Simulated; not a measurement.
# K4ZnAs2, HSE06: a self-consistent calculation at fixed positions

Program: an electronic-structure code (development build), plane waves with its own PAW datasets. The cell matches entry 8102969 of the Crystallography Open Database, at 1.038 times its volume per atom.

## Input

Lengths are in Å, energies in eV and positions fractional. Keys for the starting density, mixing and convergence are left out.

```yaml
crystal:
  lattice:
    - [5.823855, 0.0, 0.0]
    - [2.911523, 5.044308, 0.0]
    - [2.911796, 1.681436, 9.065783]
  atoms:
    - { symbol: K, position: [0.7912, 0.7912, 0.6264] }
    - { symbol: K, position: [0.2088, 0.2088, 0.3736] }
    - { symbol: K, position: [0.61521, 0.61521, 0.15437] }
    - { symbol: K, position: [0.38479, 0.38479, 0.84563] }
    - { symbol: Zn, position: [0.0, 0.0, 0.0] }
    - { symbol: As, position: [0.91465, 0.91465, 0.25605] }
    - { symbol: As, position: [0.08535, 0.08535, 0.74395] }
kpoints:
  mp_grid: { grid: [3, 3, 1], shift: [0, 0, 0] }
magnetization:
  spin_polarized: false
scf:
  occupations: { method: fermi_dirac }
hamiltonian:
  pseudopotentials: { kind: paw }
  xc: hse06
basis:
  ecutwfc: 420
```

## Result

The hybrid ran on the mesh above. Its free energy and density were then corrected to a 4×4×2 mesh, by adding the change that a PBE run showed between the two meshes.

- Free energy: -19191.6335 eV per cell, -2741.6619 eV per atom (its zero depends on the PAW datasets)
- Valence electrons: 78
- k-points at the start of the run: 5
- Spin: not polarised

Electrons near each atom are the smooth valence density's integral over a sphere (radii in Å: K 1.40, Zn 1.40, As 1.40). The spheres may overlap, only waves up to 11 Å⁻¹ are summed, and the values aren't ionic charges.

| Atom | Electrons |
|---|---|
| K 1 | 7.83 |
| K 2 | 7.83 |
| K 3 | 7.82 |
| K 4 | 7.82 |
| Zn 5 | 11.31 |
| As 6 | 14.00 |
| As 7 | 14.00 |

Long-wave Fourier components of the smooth valence density, as its integral over the cell times exp(-iG·r), in electrons:

| h k l | d, Å | Re | Im |
|---|---|---|---|
| 0 0 1 | 9.066 | 8.10 | 0.00 |
| 0 1 0 | 4.960 | 25.9 | 0.00 |
| 1 0 0 | 4.959 | 25.9 | 0.00 |
| 1 1 1 | 4.959 | 25.9 | 0.00 |
| 0 1 1 | 4.729 | 12.3 | 0.00 |
| 1 0 1 | 4.729 | 12.3 | 0.00 |
| 1 1 0 | 4.729 | 12.3 | 0.00 |
| 0 0 2 | 4.533 | -20.5 | 0.00 |
| 0 1 -1 | 4.051 | -9.17 | 0.00 |
| 1 0 -1 | 4.051 | -9.17 | 0.00 |
| 1 1 2 | 4.051 | -9.17 | 0.00 |
| 0 1 2 | 3.699 | 10.7 | 0.00 |
| 1 0 2 | 3.699 | 10.7 | 0.00 |
| 1 1 -1 | 3.698 | 10.7 | 0.00 |

This state isn't known to be the ground state.
